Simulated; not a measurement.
# PbS, a composed functional: a self-consistent calculation at fixed positions

Program: an electronic-structure code (development build), plane waves with its own PAW datasets. The cell is a known structure type with other elements put in, then strained and with its atoms displaced. It was generated, and needn't be a real material.

## Input

Lengths are in Å, energies in eV and positions fractional. Keys for the starting density, mixing and convergence are left out.

```yaml
crystal:
  lattice:
    - [-0.00158, 2.857409, 2.857446]
    - [2.856945, 0.001163, 2.854702]
    - [2.858434, 2.856155, -0.000326]
  atoms:
    - { symbol: Pb, position: [0.063149, 0.967643, 0.995349] }
    - { symbol: S, position: [0.557437, 0.617336, 0.473996] }
kpoints:
  mp_grid: { grid: [5, 6, 6], shift: [0.5, 0.0, 0.5] }
magnetization:
  spin_polarized: false
scf:
  occupations: { method: fermi_dirac, width: 0.1242 }
  lower_state_search: "off"
hamiltonian:
  pseudopotentials: { kind: paw }
  xc: { exchange: r2scan, correlation: pbe }
basis:
  ecutwfc: 500
```

## Result

- Free energy: -12825.6793 eV per cell, -6412.8396 eV per atom (its zero depends on the PAW datasets)
- Energy extrapolated to zero smearing: -12825.6791 eV per cell
- Valence electrons: 20
- k-points at the start of the run: 90
- Spin: not polarised

Electrons near each atom are the smooth valence density's integral over a sphere (radii in Å: Pb 1.40, S 1.32). The spheres may overlap, only waves up to 11 Å⁻¹ are summed, and the values aren't ionic charges.

| Atom | Electrons |
|---|---|
| Pb 1 | 12.06 |
| S 2 | 5.49 |

Long-wave Fourier components of the smooth valence density, as its integral over the cell times exp(-iG·r), in electrons:

| h k l | d, Å | Re | Im |
|---|---|---|---|
| 1 0 0 | 3.301 | 4.64 | -2.06 |
| 0 0 1 | 3.299 | 5.11 | -0.26 |
| 1 1 1 | 3.299 | 6.23 | 1.08 |
| 0 1 0 | 3.297 | 5.75 | 3.65 |
| 0 1 1 | 2.858 | 9.01 | 0.21 |
| 1 1 0 | 2.856 | 8.06 | -3.66 |
| 1 0 1 | 2.856 | 9.09 | -3.04 |
| 1 0 -1 | 2.022 | 4.69 | -2.22 |
| 2 1 1 | 2.021 | 3.92 | -3.13 |
| 1 -1 0 | 2.021 | 4.38 | -2.16 |
| 1 1 2 | 2.020 | 4.93 | -1.18 |
| 1 2 1 | 2.019 | 4.25 | -0.64 |
| 0 1 -1 | 2.019 | 4.81 | 0.10 |
| 1 -1 -1 | 1.724 | 2.36 | -1.93 |

This state isn't known to be the ground state.
